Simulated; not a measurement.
# Ni2Se2Tl, PBE +U with spin-orbit coupling: a self-consistent calculation at fixed positions

Program: an electronic-structure code (development build), plane waves with its own PAW datasets. The cell is strained, with displaced atoms. It was generated, and needn't be a real material.

## Input

Lengths are in Å, energies in eV and positions fractional. Keys for the starting density, mixing and convergence are left out.

```yaml
crystal:
  lattice:
    - [-0.0326, 3.73453, 0.086577]
    - [3.97378, -0.0326, 0.032872]
    - [1.913578, 1.70081, -6.602829]
  atoms:
    - { symbol: Ni, position: [0.663905, 0.302613, 0.474385], spin: 2, spin_axis: [0.27021, 0.24017, -0.93237] }
    - { symbol: Ni, position: [0.296039, 0.752242, 0.488528], spin: 2, spin_axis: [0.27021, 0.24017, -0.93237] }
    - { symbol: Se, position: [0.35616, 0.389626, 0.284492] }
    - { symbol: Se, position: [0.694329, 0.645756, 0.714661] }
    - { symbol: Tl, position: [0.020763, 0.99499, 0.020471] }
kpoints:
  mp_grid: { grid: [5, 5, 3], shift: [0.0, 0.5, 0.5] }
magnetization:
  noncollinear: true
  spin_orbit: true
scf:
  occupations: { method: fermi_dirac }
hamiltonian:
  pseudopotentials: { kind: paw_fr }
  xc: pbe
  hubbard:
    projectors: all-electron-ortho-atomic
    sites: [{ species: Ni, l: d, u_eff: 3.66 }]
basis:
  ecutwfc: 420
```

## Result

- Free energy: -34094.9206 eV per cell, -6818.9841 eV per atom (its zero depends on the PAW datasets)
- Energy extrapolated to zero smearing: -34094.8719 eV per cell
- Valence electrons: 81
- k-points at the start of the run: 75
- Spin: spinor wavefunctions
- Total spin moment of the cell: about (0.1, -0.8, -0.7) μB

Electrons near each atom are the smooth valence density's integral over a sphere (radii in Å: Ni 1.38, Se 1.40, Tl 1.40). The spheres may overlap, only waves up to 11 Å⁻¹ are summed, and the values aren't ionic charges. The spin moments are the program's own, under a smooth weight round each atom that overlaps its neighbours', so an atom can show some of a neighbour's spin and they needn't add up to the total.

| Atom | Electrons | Spin moment (x, y, z), μB |
|---|---|---|
| Ni 1 | 18.36 | 0.01, -0.09, -0.08 |
| Ni 2 | 17.85 | 0.09, -0.58, -0.49 |
| Se 3 | 15.70 | 0.00, -0.02, -0.02 |
| Se 4 | 15.04 | 0.01, -0.03, -0.03 |
| Tl 5 | 11.20 | 0.00, 0.00, 0.00 |

Eigenvalues of the Hubbard occupation matrices (spin and orbital together):

- Ni 1 3d: 0.82 0.84 0.86 0.89 0.90 0.92 0.93 0.95 0.96 0.96
- Ni 2 3d: 0.26 0.88 0.91 0.93 0.94 0.96 0.97 0.97 0.98 0.98

Long-wave Fourier components of the smooth valence density, as the integral over the cell of the density times exp(-iG·r), in electrons:

| h k l | d, Å | Re | Im |
|---|---|---|---|
| 0 0 1 | 6.657 | -28.8 | -5.33 |
| 0 1 0 | 3.825 | -13.2 | 2.93 |
| 0 1 1 | 3.789 | -1.71 | 0.53 |
| 1 0 0 | 3.636 | -15.3 | -0.66 |
| 1 0 1 | 3.551 | 2.81 | 3.76 |
| 0 0 2 | 3.328 | 14.1 | 4.53 |
| 0 1 -1 | 2.986 | 30.4 | -2.53 |
| 0 1 2 | 2.935 | 24.6 | -3.81 |
| 1 0 -1 | 2.923 | 36.7 | -3.21 |
| 1 0 2 | 2.793 | 10.4 | -9.43 |
| 1 -1 0 | 2.744 | 5.06 | -8.44 |
| 1 1 1 | 2.696 | 0.79 | -8.50 |
| 1 -1 -1 | 2.557 | 18.1 | 4.24 |
| 1 1 0 | 2.539 | 24.3 | -0.11 |

This state isn't known to be the ground state.
